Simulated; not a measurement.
# SnAs, PBE: a self-consistent calculation at fixed positions

Program: an electronic-structure code (development build), plane waves with its own PAW datasets. The cell matches entry 9008723 of the Crystallography Open Database, at 0.993 times its volume per atom.

## Input

Lengths are in Å, energies in eV and positions fractional. Keys for the starting density, mixing and convergence are left out.

```yaml
crystal:
  lattice:
    - [0.0, 2.834087, 2.834087]
    - [2.834087, 0.0, 2.834087]
    - [2.834087, 2.834087, 0.0]
  atoms:
    - { symbol: Sn, position: [0.0, 0.0, 0.0] }
    - { symbol: As, position: [0.5, 0.5, 0.5] }
kpoints:
  mp_grid: { grid: [6, 6, 6], shift: [0.0, 0.0, 0.0] }
magnetization:
  spin_polarized: false
scf:
  occupations: { method: fermi_dirac }
  lower_state_search: "off"
hamiltonian:
  pseudopotentials: { kind: paw }
  xc: pbe
basis:
  ecutwfc: 420
```

## Result

- Free energy: -10880.3880 eV per cell, -5440.1940 eV per atom (its zero depends on the PAW datasets)
- Energy extrapolated to zero smearing: -10880.3725 eV per cell
- Valence electrons: 29
- k-points at the start of the run: 16
- Spin: not polarised

Electrons near each atom are the smooth valence density's integral over a sphere (radii in Å: Sn 1.40, As 1.40). The spheres may overlap, only waves up to 11 Å⁻¹ are summed, and the values aren't ionic charges.

| Atom | Electrons |
|---|---|
| Sn 1 | 12.20 |
| As 2 | 14.05 |

Long-wave Fourier components of the smooth valence density, as its integral over the cell times exp(-iG·r), in electrons:

| h k l | d, Å | Re | Im |
|---|---|---|---|
| 0 0 1 | 3.272 | -1.91 | 0.00 |
| 0 1 0 | 3.272 | -1.91 | 0.00 |
| 1 0 0 | 3.272 | -1.91 | 0.00 |
| 1 1 1 | 3.272 | -1.91 | 0.00 |
| 0 1 1 | 2.834 | 17.4 | 0.00 |
| 1 0 1 | 2.834 | 17.4 | 0.00 |
| 1 1 0 | 2.834 | 17.4 | 0.00 |
| 0 1 -1 | 2.004 | 12.4 | 0.00 |
| 1 0 -1 | 2.004 | 12.4 | 0.00 |
| 1 1 2 | 2.004 | 12.4 | 0.00 |
| 1 -1 0 | 2.004 | 12.4 | 0.00 |
| 1 2 1 | 2.004 | 12.4 | 0.00 |
| 2 1 1 | 2.004 | 12.4 | 0.00 |
| 0 1 2 | 1.709 | -1.84 | 0.00 |

This state isn't known to be the ground state.
